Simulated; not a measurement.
# Lu2H4, r2SCAN: a self-consistent calculation at fixed positions

Program: an electronic-structure code (development build), plane waves with its own PAW datasets. The cell is strained, with displaced atoms. It was generated, and needn't be a real material.

## Input

Lengths are in Å, energies in eV and positions fractional. Keys for the starting density, mixing and convergence are left out.

```yaml
crystal:
  lattice:
    - [-4.923825, 2.367853, 2.422499]
    - [2.499238, 0.015429, 2.481722]
    - [2.536613, 2.5392, -0.021946]
  atoms:
    - { symbol: Lu, position: [0.04113, 0.964198, 0.167333] }
    - { symbol: Lu, position: [0.501828, 0.469902, 0.584618] }
    - { symbol: H, position: [0.139246, 0.328731, 0.493834] }
    - { symbol: H, position: [0.631558, 0.877778, 0.886654] }
    - { symbol: H, position: [0.352272, 0.071783, 0.146728] }
    - { symbol: H, position: [0.883874, 0.694952, 0.565888] }
kpoints:
  mp_grid: { grid: [3, 6, 6], shift: [0.5, 0.0, 0.5] }
magnetization:
  spin_polarized: false
scf:
  occupations: { method: gaussian, width: 0.0539 }
  lower_state_search: "off"
hamiltonian:
  pseudopotentials: { kind: paw }
  xc: r2scan
basis:
  ecutwfc: 500
```

## Result

- Free energy: -29553.9657 eV per cell, -4925.6610 eV per atom (its zero depends on the PAW datasets)
- Energy extrapolated to zero smearing: -29553.9647 eV per cell
- Valence electrons: 54
- k-points at the start of the run: 54
- Spin: not polarised

Electrons near each atom are the smooth valence density's integral over a sphere (radii in Å: Lu 1.40, H 0.66). The spheres may overlap, only waves up to 11 Å⁻¹ are summed, and the values aren't ionic charges.

| Atom | Electrons |
|---|---|
| Lu 1 | 23.24 |
| Lu 2 | 23.01 |
| H 3 | 0.75 |
| H 4 | 0.71 |
| H 5 | 0.77 |
| H 6 | 0.78 |

Long-wave Fourier components of the smooth valence density, as its integral over the cell times exp(-iG·r), in electrons:

| h k l | d, Å | Re | Im |
|---|---|---|---|
| 1 0 0 | 5.604 | -0.62 | -5.56 |
| 0 0 1 | 3.052 | -6.80 | -6.08 |
| 1 -1 -1 | 3.031 | -1.61 | 3.59 |
| 0 1 0 | 3.002 | 0.51 | 0.93 |
| 1 0 -1 | 2.921 | 25.9 | 20.3 |
| 0 1 1 | 2.887 | 27.7 | -18.1 |
| 1 -1 0 | 2.864 | 31.6 | -11.1 |
| 2 0 0 | 2.802 | 30.4 | -8.50 |
| 1 0 1 | 2.491 | 14.6 | -22.4 |
| 2 -1 -1 | 2.489 | 26.4 | 9.24 |
| 1 1 0 | 2.472 | 27.6 | 2.11 |
| 2 0 -1 | 2.290 | -0.88 | 0.06 |
| 1 1 1 | 2.266 | -6.64 | -8.02 |
| 2 -1 0 | 2.256 | -3.05 | -6.55 |

This state isn't known to be the ground state.
